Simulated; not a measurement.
# Sc2S2C, a composed functional: a self-consistent calculation at fixed positions

Program: an electronic-structure code (development build), plane waves with its own PAW datasets. The cell is a known structure type with other elements put in, then strained and with its atoms displaced. It was generated, and needn't be a real material.

## Input

Lengths are in Å, energies in eV and positions fractional. Keys for the starting density, mixing and convergence are left out.

```yaml
crystal:
  lattice:
    - [1.726422, 2.996516, 0.004914]
    - [-1.721788, 2.993841, 0.023406]
    - [-0.049487, -1.954394, 9.102231]
  atoms:
    - { symbol: Sc, position: [0.390893, 0.325179, 0.110374] }
    - { symbol: Sc, position: [0.671211, 0.61641, 0.860935] }
    - { symbol: S, position: [0.315835, 0.193269, 0.692594] }
    - { symbol: S, position: [0.810568, 0.803047, 0.305591] }
    - { symbol: C, position: [0.026671, 0.047468, 0.014882] }
kpoints:
  mp_grid: { grid: [6, 6, 2], shift: [0.0, 0.0, 0.5] }
magnetization:
  spin_polarized: false
scf:
  occupations: { method: methfessel_paxton, width: 0.0844 }
  lower_state_search: "off"
hamiltonian:
  pseudopotentials: { kind: paw }
  xc: { exchange: { pbe: 0.76, rpbe: 0.24 }, correlation: pbesol }
basis:
  ecutwfc: 420
```

## Result

- Free energy: -6346.5616 eV per cell, -1269.3123 eV per atom (its zero depends on the PAW datasets)
- Energy extrapolated to zero smearing: -6346.5614 eV per cell
- Valence electrons: 38
- k-points at the start of the run: 36
- Spin: not polarised

Electrons near each atom are the smooth valence density's integral over a sphere (radii in Å: Sc 1.40, S 1.32, C 1.06). The spheres may overlap, only waves up to 11 Å⁻¹ are summed, and the values aren't ionic charges.

| Atom | Electrons |
|---|---|
| Sc 1 | 10.13 |
| Sc 2 | 9.82 |
| S 3 | 5.27 |
| S 4 | 5.09 |
| C 5 | 3.82 |

Long-wave Fourier components of the smooth valence density, as its integral over the cell times exp(-iG·r), in electrons:

| h k l | d, Å | Re | Im |
|---|---|---|---|
| 0 0 1 | 9.111 | 14.3 | 0.92 |
| 0 0 2 | 4.556 | -3.05 | -0.74 |
| 0 0 3 | 3.037 | -1.75 | -3.16 |
| 1 1 -1 | 2.974 | -8.28 | 0.14 |
| 0 1 0 | 2.973 | -3.48 | -2.20 |
| 1 0 0 | 2.971 | -5.60 | 1.15 |
| 1 1 0 | 2.931 | -5.11 | 0.76 |
| 1 0 -1 | 2.924 | -0.80 | 1.35 |
| 0 1 -1 | 2.909 | -0.99 | -0.45 |
| 0 1 1 | 2.750 | -5.76 | -3.98 |
| 1 0 1 | 2.735 | -5.62 | -0.94 |
| 1 1 -2 | 2.734 | -5.32 | -0.04 |
| 1 1 1 | 2.637 | 10.0 | -1.61 |
| 1 0 -2 | 2.629 | 12.5 | -4.09 |

This state isn't known to be the ground state.
